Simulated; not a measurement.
# Au2SrSi2, a composed functional: a self-consistent calculation at fixed positions

Program: an electronic-structure code (development build), plane waves with its own PAW datasets. The cell matches entry 7209413 of the Crystallography Open Database, at 1.005 times its volume per atom.

## Input

Lengths are in Å, energies in eV and positions fractional. Keys for the starting density, mixing and convergence are left out.

```yaml
crystal:
  lattice:
    - [0.0, 4.377642, 0.0]
    - [4.377642, 0.0, 0.0]
    - [2.188821, 2.188821, -5.078866]
  atoms:
    - { symbol: Au, position: [0.75, 0.25, 0.5] }
    - { symbol: Au, position: [0.25, 0.75, 0.5] }
    - { symbol: Sr, position: [0.0, 0.0, 0.0] }
    - { symbol: Si, position: [0.363, 0.363, 0.274] }
    - { symbol: Si, position: [0.637, 0.637, 0.726] }
kpoints:
  mp_grid: { grid: [5, 5, 4], shift: [0.5, 0.5, 0.0] }
magnetization:
  spin_polarized: false
scf:
  occupations: { method: fermi_dirac }
  lower_state_search: "off"
hamiltonian:
  pseudopotentials: { kind: paw }
  xc:
    exchange: { pbe: { weight: 1.0, kappa: 1.038, mu: 0.1976 } }
    correlation: pbe
basis:
  ecutwfc: 420
```

## Result

- Free energy: -31041.1429 eV per cell, -6208.2286 eV per atom (its zero depends on the PAW datasets)
- Energy extrapolated to zero smearing: -31041.1168 eV per cell
- Valence electrons: 56
- k-points at the start of the run: 33
- Spin: not polarised

Electrons near each atom are the smooth valence density's integral over a sphere (radii in Å: Au 1.40, Sr 1.40, Si 1.40). The spheres may overlap, only waves up to 11 Å⁻¹ are summed, and the values aren't ionic charges.

| Atom | Electrons |
|---|---|
| Au 1 | 18.14 |
| Au 2 | 18.14 |
| Sr 3 | 8.08 |
| Si 4 | 3.55 |
| Si 5 | 3.55 |

Long-wave Fourier components of the smooth valence density, as its integral over the cell times exp(-iG·r), in electrons:

| h k l | d, Å | Re | Im |
|---|---|---|---|
| 0 0 1 | 5.079 | -25.2 | 0.00 |
| 0 1 0 | 4.020 | 3.61 | 0.00 |
| 0 1 1 | 4.020 | 3.61 | 0.00 |
| 1 0 0 | 4.020 | 3.61 | 0.00 |
| 1 0 1 | 4.020 | 3.61 | 0.00 |
| 1 1 1 | 3.095 | -17.0 | 0.00 |
| 1 -1 0 | 3.095 | -17.0 | 0.00 |
| 0 1 2 | 2.678 | 5.13 | 0.00 |
| 0 1 -1 | 2.678 | 5.13 | 0.00 |
| 1 0 2 | 2.678 | 5.13 | 0.00 |
| 1 0 -1 | 2.678 | 5.13 | 0.00 |
| 1 1 0 | 2.643 | 24.3 | 0.00 |
| 1 1 2 | 2.643 | 24.3 | 0.00 |
| 1 -1 1 | 2.643 | 24.3 | 0.00 |

This state isn't known to be the ground state.
